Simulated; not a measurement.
# Rh2Se4, a composed functional: a self-consistent calculation at fixed positions

Program: an electronic-structure code (development build), plane waves with its own PAW datasets. The cell is a known structure type with other elements put in, at an estimated volume. It was generated, and needn't be a real material.

## Input

Lengths are in Å, energies in eV and positions fractional. Keys for the starting density, mixing and convergence are left out.

```yaml
crystal:
  lattice:
    - [4.959052, 0.0, 0.0]
    - [0.0, 6.001938, 0.0]
    - [0.0, 0.0, 3.759751]
  atoms:
    - { symbol: Rh, position: [0.0, 0.0, 0.0] }
    - { symbol: Rh, position: [0.5, 0.5, 0.5] }
    - { symbol: Se, position: [0.2181, 0.3676, 0.0] }
    - { symbol: Se, position: [0.7819, 0.6324, 0.0] }
    - { symbol: Se, position: [0.7181, 0.1324, 0.5] }
    - { symbol: Se, position: [0.2819, 0.8676, 0.5] }
kpoints:
  mp_grid: { grid: [4, 3, 5], shift: [0.0, 0.0, 0.0] }
magnetization:
  spin_polarized: false
scf:
  occupations: { method: fermi_dirac }
  lower_state_search: "off"
hamiltonian:
  pseudopotentials: { kind: paw }
  xc: { exchange: { pbe: 0.72, slater: 0.28 }, correlation: lda }
basis:
  ecutwfc: 420
```

## Result

- Free energy: -34700.6904 eV per cell, -5783.4484 eV per atom (its zero depends on the PAW datasets)
- Energy extrapolated to zero smearing: -34700.6263 eV per cell
- Valence electrons: 98
- k-points at the start of the run: 18
- Spin: not polarised

Electrons near each atom are the smooth valence density's integral over a sphere (radii in Å: Rh 1.40, Se 1.40). The spheres may overlap, only waves up to 11 Å⁻¹ are summed, and the values aren't ionic charges.

| Atom | Electrons |
|---|---|
| Rh 1 | 16.53 |
| Rh 2 | 16.53 |
| Se 3 | 15.12 |
| Se 4 | 15.12 |
| Se 5 | 15.12 |
| Se 6 | 15.12 |

Long-wave Fourier components of the smooth valence density, as its integral over the cell times exp(-iG·r), in electrons:

| h k l | d, Å | Re | Im |
|---|---|---|---|
| 1 1 0 | 3.823 | 18.6 | 0.00 |
| 1 -1 0 | 3.823 | 18.6 | 0.00 |
| 0 1 1 | 3.186 | -7.82 | 0.00 |
| 0 1 -1 | 3.186 | -7.82 | 0.00 |
| 0 2 0 | 3.001 | 17.5 | 0.00 |
| 1 0 1 | 2.996 | 30.1 | 0.00 |
| 1 0 -1 | 2.996 | 30.1 | 0.00 |
| 1 1 1 | 2.681 | -29.1 | 0.00 |
| 1 1 -1 | 2.681 | -29.1 | 0.00 |
| 1 -1 1 | 2.681 | 29.1 | 0.00 |
| 1 -1 -1 | 2.681 | 29.1 | 0.00 |
| 1 2 0 | 2.567 | 38.0 | 0.00 |
| 1 -2 0 | 2.567 | -38.0 | 0.00 |
| 2 0 0 | 2.479 | -17.2 | 0.00 |

This state isn't known to be the ground state.
